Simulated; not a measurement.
# S4K6Au2, RPBE: a self-consistent calculation at fixed positions

Program: an electronic-structure code (development build), plane waves with its own PAW datasets. The cell is a known structure type with other elements put in, then strained and with its atoms displaced. It was generated, and needn't be a real material.

## Input

Lengths are in Å, energies in eV and positions fractional. Keys for the starting density, mixing and convergence are left out.

```yaml
crystal:
  lattice:
    - [4.527264, 2.408845, 5.892544]
    - [-3.906068, 2.401372, 5.469456]
    - [0.304126, -4.762277, 5.662017]
  atoms:
    - { symbol: S, position: [0.165866, 0.188768, 0.136496] }
    - { symbol: S, position: [0.360635, 0.345526, 0.330952] }
    - { symbol: S, position: [0.799428, 0.915942, 0.885893] }
    - { symbol: S, position: [0.642977, 0.630823, 0.60929] }
    - { symbol: K, position: [0.94864, 0.571095, 0.208657] }
    - { symbol: K, position: [0.24583, 0.992773, 0.503381] }
    - { symbol: K, position: [0.535365, 0.23828, 0.91711] }
    - { symbol: K, position: [0.037589, 0.431058, 0.729973] }
    - { symbol: K, position: [0.694505, 0.016729, 0.525302] }
    - { symbol: K, position: [0.47645, 0.708137, 0.009931] }
    - { symbol: Au, position: [0.969944, 0.013305, 0.970783] }
    - { symbol: Au, position: [0.48457, 0.45378, 0.557041] }
kpoints:
  mp_grid: { grid: [3, 3, 3], shift: [0.0, 0.0, 0.5] }
magnetization:
  spin_polarized: false
scf:
  occupations: { method: gaussian, width: 0.0477 }
  lower_state_search: "off"
hamiltonian:
  pseudopotentials: { kind: paw }
  xc: rpbe
basis:
  ecutwfc: 420
```

## Result

- Free energy: -39207.6702 eV per cell, -3267.3058 eV per atom (its zero depends on the PAW datasets)
- Energy extrapolated to zero smearing: -39207.6702 eV per cell
- Valence electrons: 116
- k-points at the start of the run: 14
- Spin: not polarised

Electrons near each atom are the smooth valence density's integral over a sphere (radii in Å: S 1.32, K 1.40, Au 1.40). The spheres may overlap, only waves up to 11 Å⁻¹ are summed, and the values aren't ionic charges.

| Atom | Electrons |
|---|---|
| S 1 | 5.25 |
| S 2 | 5.29 |
| S 3 | 5.78 |
| S 4 | 5.50 |
| K 5 | 7.93 |
| K 6 | 7.94 |
| K 7 | 8.12 |
| K 8 | 7.88 |
| K 9 | 7.93 |
| K 10 | 7.89 |
| Au 11 | 18.05 |
| Au 12 | 17.94 |

Long-wave Fourier components of the smooth valence density, as its integral over the cell times exp(-iG·r), in electrons:

| h k l | d, Å | Re | Im |
|---|---|---|---|
| 1 0 0 | 6.902 | -5.48 | 2.77 |
| 0 0 1 | 6.589 | 1.67 | 12.1 |
| 0 1 0 | 6.460 | 0.58 | -9.77 |
| 1 0 1 | 5.760 | 17.7 | -0.30 |
| 1 1 1 | 5.652 | 0.24 | 9.39 |
| 1 1 0 | 5.488 | 13.6 | 8.44 |
| 0 1 1 | 5.274 | 23.2 | 3.93 |
| 1 -1 0 | 4.199 | 30.3 | 2.84 |
| 1 0 -1 | 4.155 | 32.5 | 10.4 |
| 0 1 -1 | 4.151 | 18.2 | 2.74 |
| 2 1 1 | 3.817 | 21.5 | 9.24 |
| 1 1 2 | 3.640 | 21.0 | 4.05 |
| 1 -1 1 | 3.606 | -4.53 | 12.1 |
| 2 0 1 | 3.553 | 26.1 | 16.0 |

This state isn't known to be the ground state.
